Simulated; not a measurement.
# Gd4Sn2Se10, r2SCAN: a self-consistent calculation at fixed positions

Program: an electronic-structure code (development build), plane waves with its own PAW datasets. The cell is a known structure type with other elements put in, at an estimated volume. It was generated, and needn't be a real material.

## Input

Lengths are in Å, energies in eV and positions fractional. Keys for the starting density, mixing and convergence are left out.

```yaml
crystal:
  lattice:
    - [8.034543, 0.0, 0.0]
    - [0.0, 11.730246, 0.0]
    - [0.0, 0.0, 3.970725]
  atoms:
    - { symbol: Gd, position: [0.46231, 0.17255, 0.5] }
    - { symbol: Gd, position: [0.53769, 0.82745, 0.5] }
    - { symbol: Gd, position: [0.96231, 0.32745, 0.5] }
    - { symbol: Gd, position: [0.03769, 0.67255, 0.5] }
    - { symbol: Sn, position: [0.0, 0.0, 0.0] }
    - { symbol: Sn, position: [0.5, 0.5, 0.0] }
    - { symbol: Se, position: [0.827, 0.09066, 0.5] }
    - { symbol: Se, position: [0.173, 0.90934, 0.5] }
    - { symbol: Se, position: [0.327, 0.40934, 0.5] }
    - { symbol: Se, position: [0.673, 0.59066, 0.5] }
    - { symbol: Se, position: [0.1701, 0.19536, 0.0] }
    - { symbol: Se, position: [0.8299, 0.80464, 0.0] }
    - { symbol: Se, position: [0.6701, 0.30464, 0.0] }
    - { symbol: Se, position: [0.3299, 0.69536, 0.0] }
    - { symbol: Se, position: [0.5, 0.0, 0.0] }
    - { symbol: Se, position: [0.0, 0.5, 0.0] }
kpoints:
  mp_grid: { grid: [3, 2, 5], shift: [0.0, 0.5, 0.0] }
magnetization:
  spin_polarized: false
scf:
  occupations: { method: fermi_dirac }
  lower_state_search: standard
hamiltonian:
  pseudopotentials: { kind: paw }
  xc: r2scan
basis:
  ecutwfc: 500
```

## Result

- Free energy: -104233.7945 eV per cell, -6514.6122 eV per atom (its zero depends on the PAW datasets)
- Energy extrapolated to zero smearing: -104233.3921 eV per cell
- Valence electrons: 260
- k-points at the start of the run: 6
- Spin: not polarised

Electrons near each atom are the smooth valence density's integral over a sphere (radii in Å: Gd 1.40, Sn 1.40, Se 1.40). The spheres may overlap, only waves up to 11 Å⁻¹ are summed, and the values aren't ionic charges.

| Atom | Electrons |
|---|---|
| Gd 1 | 15.78 |
| Gd 2 | 15.78 |
| Gd 3 | 15.78 |
| Gd 4 | 15.78 |
| Sn 5 | 12.28 |
| Sn 6 | 12.28 |
| Se 7 | 15.12 |
| Se 8 | 15.12 |
| Se 9 | 15.12 |
| Se 10 | 15.12 |
| Se 11 | 15.14 |
| Se 12 | 15.14 |
| Se 13 | 15.14 |
| Se 14 | 15.14 |
| Se 15 | 15.16 |
| Se 16 | 15.16 |

Long-wave Fourier components of the smooth valence density, as its integral over the cell times exp(-iG·r), in electrons:

| h k l | d, Å | Re | Im |
|---|---|---|---|
| 1 1 0 | 6.629 | -1.06 | 0.00 |
| 1 -1 0 | 6.629 | -1.06 | 0.00 |
| 0 2 0 | 5.865 | -2.30 | 0.00 |
| 1 2 0 | 4.737 | 2.52 | 0.00 |
| 1 -2 0 | 4.737 | -2.52 | 0.00 |
| 2 0 0 | 4.017 | 34.9 | 0.00 |
| 0 0 1 | 3.971 | -5.85 | 0.00 |
| 2 1 0 | 3.801 | 2.50 | 0.00 |
| 2 -1 0 | 3.801 | -2.50 | 0.00 |
| 1 3 0 | 3.516 | 16.9 | 0.00 |
| 1 -3 0 | 3.516 | 16.9 | 0.00 |
| 1 1 1 | 3.406 | 4.37 | 0.00 |
| 1 1 -1 | 3.406 | 4.37 | 0.00 |
| 1 -1 1 | 3.406 | 4.37 | 0.00 |

This state isn't known to be the ground state.
